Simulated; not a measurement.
# Er2B6Mo4As4, PBE: a self-consistent calculation at fixed positions

Program: an electronic-structure code (development build), plane waves with its own PAW datasets. The cell is a stack of two films. It was generated, and needn't be a real material.

## Input

Lengths are in Å, energies in eV and positions fractional. Keys for the starting density, mixing and convergence are left out.

```yaml
crystal:
  lattice:
    - [6.805377, 0.16671, 0.040649]
    - [-1.093158, -5.126001, -0.057845]
    - [0.040699, 0.071473, 6.988805]
  atoms:
    - { symbol: Er, position: [0.270793, 0.457045, 0.357139] }
    - { symbol: Er, position: [0.68826, 0.80442, 0.118502] }
    - { symbol: B, position: [0.974287, 0.043977, 0.356969] }
    - { symbol: B, position: [0.987014, 0.226666, 0.129385] }
    - { symbol: Mo, position: [0.750408, 0.322884, 0.353403] }
    - { symbol: Mo, position: [0.198361, 0.946561, 0.112093] }
    - { symbol: B, position: [0.968193, 0.719665, 0.357194] }
    - { symbol: B, position: [0.977875, 0.551455, 0.117882] }
    - { symbol: B, position: [0.454613, 0.058234, 0.356605] }
    - { symbol: B, position: [0.503795, 0.207922, 0.114312] }
    - { symbol: Mo, position: [0.375971, 0.303139, 0.737933] }
    - { symbol: Mo, position: [0.988739, 0.440897, 0.868157] }
    - { symbol: As, position: [0.666741, 0.09511, 0.879643] }
    - { symbol: As, position: [0.691608, 0.643574, 0.750016] }
    - { symbol: As, position: [0.256432, 0.761356, 0.634954] }
    - { symbol: As, position: [0.028245, 0.19969, 0.551304] }
kpoints:
  mp_grid: { grid: [3, 4, 3], shift: [0.5, 0.5, 0.0] }
magnetization:
  spin_polarized: false
scf:
  occupations: { method: fermi_dirac }
  lower_state_search: "off"
hamiltonian:
  pseudopotentials: { kind: paw }
  xc: pbe
basis:
  ecutwfc: 420
```

## Result

- Free energy: -64347.3964 eV per cell, -4021.7123 eV per atom (its zero depends on the PAW datasets)
- Energy extrapolated to zero smearing: -64346.8396 eV per cell
- Valence electrons: 178
- k-points at the start of the run: 18
- Spin: not polarised

Electrons near each atom are the smooth valence density's integral over a sphere (radii in Å: Er 1.40, B 1.15, Mo 1.40, As 1.40). The spheres may overlap, only waves up to 11 Å⁻¹ are summed, and the values aren't ionic charges.

| Atom | Electrons |
|---|---|
| Er 1 | 20.52 |
| Er 2 | 20.41 |
| B 3 | 4.15 |
| B 4 | 3.19 |
| Mo 5 | 12.85 |
| Mo 6 | 12.69 |
| B 7 | 2.94 |
| B 8 | 3.63 |
| B 9 | 2.72 |
| B 10 | 2.90 |
| Mo 11 | 12.53 |
| Mo 12 | 13.11 |
| As 13 | 14.54 |
| As 14 | 14.19 |
| As 15 | 14.07 |
| As 16 | 15.18 |

Long-wave Fourier components of the smooth valence density, as its integral over the cell times exp(-iG·r), in electrons:

| h k l | d, Å | Re | Im |
|---|---|---|---|
| 0 0 1 | 6.987 | 0.28 | 0.63 |
| 1 0 0 | 6.621 | 3.71 | 0.93 |
| 0 1 0 | 5.097 | -9.91 | -7.98 |
| 1 0 1 | 4.823 | -11.1 | 24.9 |
| 1 0 -1 | 4.789 | -6.65 | 33.2 |
| 1 -1 0 | 4.587 | 2.19 | 20.5 |
| 0 1 -1 | 4.158 | 15.9 | 20.8 |
| 0 1 1 | 4.079 | 21.0 | 11.6 |
| 1 -1 1 | 3.875 | 3.51 | -15.6 |
| 1 -1 -1 | 3.795 | -10.5 | -2.44 |
| 1 1 0 | 3.650 | -11.8 | -0.40 |
| 0 0 2 | 3.494 | -16.4 | 0.39 |
| 2 0 0 | 3.310 | -37.6 | -19.0 |
| 1 1 -1 | 3.249 | -30.6 | 3.35 |

This state isn't known to be the ground state.
